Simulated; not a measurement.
# Te6TiRb2K, PBEsol: a self-consistent calculation at fixed positions

Program: an electronic-structure code (development build), plane waves with its own PAW datasets. The cell is a known structure type with other elements put in, at an estimated volume. It was generated, and needn't be a real material.

## Input

Lengths are in Å, energies in eV and positions fractional. Keys for the starting density, mixing and convergence are left out.

```yaml
crystal:
  lattice:
    - [0.0, 5.228982, 5.228982]
    - [5.228982, 0.0, 5.228982]
    - [5.228982, 5.228982, 0.0]
  atoms:
    - { symbol: Te, position: [0.7807, 0.2193, 0.2193] }
    - { symbol: Te, position: [0.2193, 0.7807, 0.2193] }
    - { symbol: Te, position: [0.2193, 0.7807, 0.7807] }
    - { symbol: Te, position: [0.7807, 0.2193, 0.7807] }
    - { symbol: Te, position: [0.2193, 0.2193, 0.7807] }
    - { symbol: Te, position: [0.7807, 0.7807, 0.2193] }
    - { symbol: Ti, position: [0.0, 0.0, 0.0] }
    - { symbol: Rb, position: [0.25, 0.25, 0.25] }
    - { symbol: Rb, position: [0.75, 0.75, 0.75] }
    - { symbol: K, position: [0.5, 0.5, 0.5] }
kpoints:
  mp_grid: { grid: [3, 3, 3], shift: [0.0, 0.0, 0.0] }
magnetization:
  spin_polarized: false
scf:
  occupations: { method: fermi_dirac, width: 0.053 }
  lower_state_search: "off"
hamiltonian:
  pseudopotentials: { kind: paw }
  xc: pbesol
basis:
  ecutwfc: 420
```

## Result

- Free energy: -51830.4063 eV per cell, -5183.0406 eV per atom (its zero depends on the PAW datasets)
- Energy extrapolated to zero smearing: -51830.3526 eV per cell
- Valence electrons: 135
- k-points at the start of the run: 4
- Spin: not polarised

Electrons near each atom are the smooth valence density's integral over a sphere (radii in Å: Te 1.40, Ti 1.40, Rb 1.40, K 1.40). The spheres may overlap, only waves up to 11 Å⁻¹ are summed, and the values aren't ionic charges.

| Atom | Electrons |
|---|---|
| Te 1 | 14.31 |
| Te 2 | 14.31 |
| Te 3 | 14.31 |
| Te 4 | 14.31 |
| Te 5 | 14.31 |
| Te 6 | 14.31 |
| Ti 7 | 12.85 |
| Rb 8 | 7.47 |
| Rb 9 | 7.47 |
| K 10 | 8.15 |

Long-wave Fourier components of the smooth valence density, as its integral over the cell times exp(-iG·r), in electrons:

| h k l | d, Å | Re | Im |
|---|---|---|---|
| 0 0 1 | 6.038 | 18.6 | 0.00 |
| 0 1 0 | 6.038 | 18.6 | 0.00 |
| 1 0 0 | 6.038 | 18.6 | 0.00 |
| 1 1 1 | 6.038 | 18.6 | 0.00 |
| 0 1 1 | 5.229 | 32.1 | 0.00 |
| 1 0 1 | 5.229 | 32.1 | 0.00 |
| 1 1 0 | 5.229 | 32.1 | 0.00 |
| 0 1 -1 | 3.697 | 6.12 | 0.00 |
| 1 0 -1 | 3.697 | 6.12 | 0.00 |
| 1 1 2 | 3.697 | 6.12 | 0.00 |
| 1 2 1 | 3.697 | 6.12 | 0.00 |
| 1 -1 0 | 3.697 | 6.12 | 0.00 |
| 2 1 1 | 3.697 | 6.12 | 0.00 |
| 0 1 2 | 3.153 | -0.65 | 0.00 |

This state isn't known to be the ground state.
